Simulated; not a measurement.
# CaO, a composed functional: a self-consistent calculation at fixed positions

Program: an electronic-structure code (development build), plane waves with its own PAW datasets. The cell matches entry 7200686 of the Crystallography Open Database, at 1.036 times its volume per atom.

## Input

Lengths are in Å, energies in eV and positions fractional. Keys for the starting density, mixing and convergence are left out.

```yaml
crystal:
  lattice:
    - [0.0, 2.43345407, 2.43345407]
    - [2.43345407, 0.0, 2.43345407]
    - [2.43345407, 2.43345407, 0.0]
  atoms:
    - { symbol: Ca, position: [0.0, 0.0, 0.0] }
    - { symbol: O, position: [0.5, 0.5, 0.5] }
kpoints:
  mp_grid: { grid: [6, 6, 6], shift: [0.0, 0.0, 0.0] }
magnetization:
  spin_polarized: false
scf:
  occupations: { method: fermi_dirac }
  lower_state_search: "off"
hamiltonian:
  pseudopotentials: { kind: paw }
  xc:
    exchange: { pbe: { weight: 1.0, kappa: 0.557, mu: 0.1966 } }
    correlation: pbe
basis:
  ecutwfc: 420
```

## Result

- Free energy: -2375.9492 eV per cell, -1187.9746 eV per atom (its zero depends on the PAW datasets)
- Energy extrapolated to zero smearing: -2375.9492 eV per cell
- Valence electrons: 16
- k-points at the start of the run: 16
- Spin: not polarised

Electrons near each atom are the smooth valence density's integral over a sphere (radii in Å: Ca 1.40, O 0.95). The spheres may overlap, only waves up to 11 Å⁻¹ are summed, and the values aren't ionic charges.

| Atom | Electrons |
|---|---|
| Ca 1 | 8.61 |
| O 2 | 5.63 |

Long-wave Fourier components of the smooth valence density, as its integral over the cell times exp(-iG·r), in electrons:

| h k l | d, Å | Re | Im |
|---|---|---|---|
| 0 0 1 | 2.810 | 0.98 | 0.00 |
| 0 1 0 | 2.810 | 0.98 | 0.00 |
| 1 0 0 | 2.810 | 0.98 | 0.00 |
| 1 1 1 | 2.810 | 0.98 | 0.00 |
| 0 1 1 | 2.433 | 8.50 | 0.00 |
| 1 0 1 | 2.433 | 8.50 | 0.00 |
| 1 1 0 | 2.433 | 8.50 | 0.00 |
| 0 1 -1 | 1.721 | 5.05 | 0.00 |
| 1 0 -1 | 1.721 | 5.05 | 0.00 |
| 1 1 2 | 1.721 | 5.05 | 0.00 |
| 1 2 1 | 1.721 | 5.05 | 0.00 |
| 1 -1 0 | 1.721 | 5.05 | 0.00 |
| 2 1 1 | 1.721 | 5.05 | 0.00 |
| 0 1 2 | 1.467 | 0.24 | 0.00 |

This state isn't known to be the ground state.
